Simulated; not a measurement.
# Be2Er2, r2SCAN: a self-consistent calculation at fixed positions

Program: an electronic-structure code (development build), plane waves with its own PAW datasets. The cell is a known structure type with other elements put in, at an estimated volume. It was generated, and needn't be a real material.

## Input

Lengths are in Å, energies in eV and positions fractional. Keys for the starting density, mixing and convergence are left out.

```yaml
crystal:
  lattice:
    - [0.0, 5.057854, 5.057854]
    - [2.528927, 0.0, 2.528927]
    - [2.528927, 2.528927, 0.0]
  atoms:
    - { symbol: Be, position: [0.0, 0.0, 0.0] }
    - { symbol: Be, position: [0.5, 0.0, 0.0] }
    - { symbol: Er, position: [0.125, 0.25, 0.25], spin: 3.0 }
    - { symbol: Er, position: [0.625, 0.25, 0.25], spin: 3.0 }
kpoints:
  mp_grid: { grid: [3, 6, 6], shift: [0.0, 0.0, 0.0] }
magnetization:
  spin_polarized: true
scf:
  occupations: { method: fermi_dirac }
hamiltonian:
  pseudopotentials: { kind: paw }
  xc: r2scan
basis:
  ecutwfc: 500
```

## Result

- Free energy: -24376.0816 eV per cell, -6094.0204 eV per atom (its zero depends on the PAW datasets)
- Energy extrapolated to zero smearing: -24376.0324 eV per cell
- Valence electrons: 48
- k-points at the start of the run: 56 (the crystal's symmetry wasn't imposed)
- Spin: collinear
- Total spin moment of the cell: about 7.7 μB

Electrons near each atom are the smooth valence density's integral over a sphere (radii in Å: Be 1.31, Er 1.40). The spheres may overlap, only waves up to 11 Å⁻¹ are summed, and the values aren't ionic charges. The spin moments are the program's own, from other spheres that don't overlap.

| Atom | Electrons | Spin moment, μB |
|---|---|---|
| Be 1 | 2.78 | 0.19 |
| Be 2 | 2.78 | 0.19 |
| Er 3 | 20.43 | 3.09 |
| Er 4 | 20.43 | 3.09 |

Long-wave Fourier components of the smooth valence density, as its integral over the cell times exp(-iG·r), in electrons:

| h k l | d, Å | Re | Im |
|---|---|---|---|
| 0 0 1 | 2.920 | 1.31 | -28.1 |
| 0 1 0 | 2.920 | 1.31 | -28.2 |
| 2 0 0 | 2.920 | 1.31 | -28.1 |
| 2 1 1 | 2.920 | 1.31 | 28.2 |
| 0 1 1 | 2.529 | -24.7 | -0.02 |
| 2 0 1 | 2.529 | -24.7 | 0.02 |
| 2 1 0 | 2.529 | -24.7 | -0.01 |
| 2 2 1 | 1.788 | 17.4 | -0.02 |
| 4 1 1 | 1.788 | 17.4 | 0.00 |
| 0 1 -1 | 1.788 | 17.4 | -0.02 |
| 2 0 -1 | 1.788 | 17.4 | 0.00 |
| 2 1 2 | 1.788 | 17.4 | 0.00 |
| 2 -1 0 | 1.788 | 17.4 | 0.02 |
| 0 1 2 | 1.525 | -0.21 | 13.4 |

This state isn't known to be the ground state. An open f shell has many self-consistent states, and a run often ends in a higher one.
